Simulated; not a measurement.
# Th2Mg4, revPBE with spin-orbit coupling: a self-consistent calculation at fixed positions

Program: an electronic-structure code (development build), plane waves with its own PAW datasets. The cell is strained, with displaced atoms. It was generated, and needn't be a real material.

## Input

Lengths are in Å, energies in eV and positions fractional. Keys for the starting density, mixing and convergence are left out.

```yaml
crystal:
  lattice:
    - [-0.009132, 4.270934, 4.249591]
    - [4.380861, -0.067307, 4.307766]
    - [4.359224, 4.307471, -0.045669]
  atoms:
    - { symbol: Th, position: [0.027031, 0.025011, 0.014909] }
    - { symbol: Th, position: [0.160483, 0.266745, 0.267499] }
    - { symbol: Mg, position: [0.643247, 0.662132, 0.625623] }
    - { symbol: Mg, position: [0.137065, 0.652481, 0.609687] }
    - { symbol: Mg, position: [0.609448, 0.607687, 0.09519] }
    - { symbol: Mg, position: [0.653413, 0.115153, 0.657223] }
kpoints:
  mp_grid: { grid: [4, 4, 4], shift: [0.0, 0.0, 0.5] }
magnetization:
  noncollinear: true
  spin_orbit: true
scf:
  occupations: { method: methfessel_paxton, width: 0.0161 }
hamiltonian:
  pseudopotentials: { kind: paw_fr }
  xc: revpbe
basis:
  ecutwfc: 420
```

## Result

- Free energy: -34342.1109 eV per cell, -5723.6851 eV per atom (its zero depends on the PAW datasets)
- Energy extrapolated to zero smearing: -34342.1109 eV per cell
- Valence electrons: 64
- k-points at the start of the run: 32
- Spin: spinor wavefunctions, with every site's spin moment under 0.01 μB

Electrons near each atom are the smooth valence density's integral over a sphere (radii in Å: Th 1.40, Mg 1.40). The spheres may overlap, only waves up to 11 Å⁻¹ are summed, and the values aren't ionic charges.

| Atom | Electrons |
|---|---|
| Th 1 | 8.51 |
| Th 2 | 8.52 |
| Mg 3 | 8.96 |
| Mg 4 | 8.96 |
| Mg 5 | 9.01 |
| Mg 6 | 8.99 |

Long-wave Fourier components of the smooth valence density, as its integral over the cell times exp(-iG·r), in electrons:

| h k l | d, Å | Re | Im |
|---|---|---|---|
| 0 1 0 | 5.060 | -2.83 | 5.09 |
| 0 0 1 | 5.027 | -3.45 | 5.47 |
| 1 0 0 | 4.969 | 0.44 | 4.92 |
| 1 1 1 | 4.955 | -5.77 | -9.28 |
| 0 1 1 | 4.375 | -3.90 | -0.44 |
| 1 0 1 | 4.322 | -6.09 | -4.44 |
| 1 1 0 | 4.301 | 2.23 | -4.81 |
| 0 1 -1 | 3.086 | 7.66 | -5.08 |
| 1 -1 0 | 3.085 | 7.15 | 4.18 |
| 1 2 1 | 3.071 | 7.09 | 5.79 |
| 1 1 2 | 3.064 | 7.71 | -6.39 |
| 1 0 -1 | 3.063 | 6.93 | 3.33 |
| 2 1 1 | 3.012 | 4.50 | 5.60 |
| 0 2 1 | 2.644 | 18.0 | 5.18 |

This state isn't known to be the ground state.
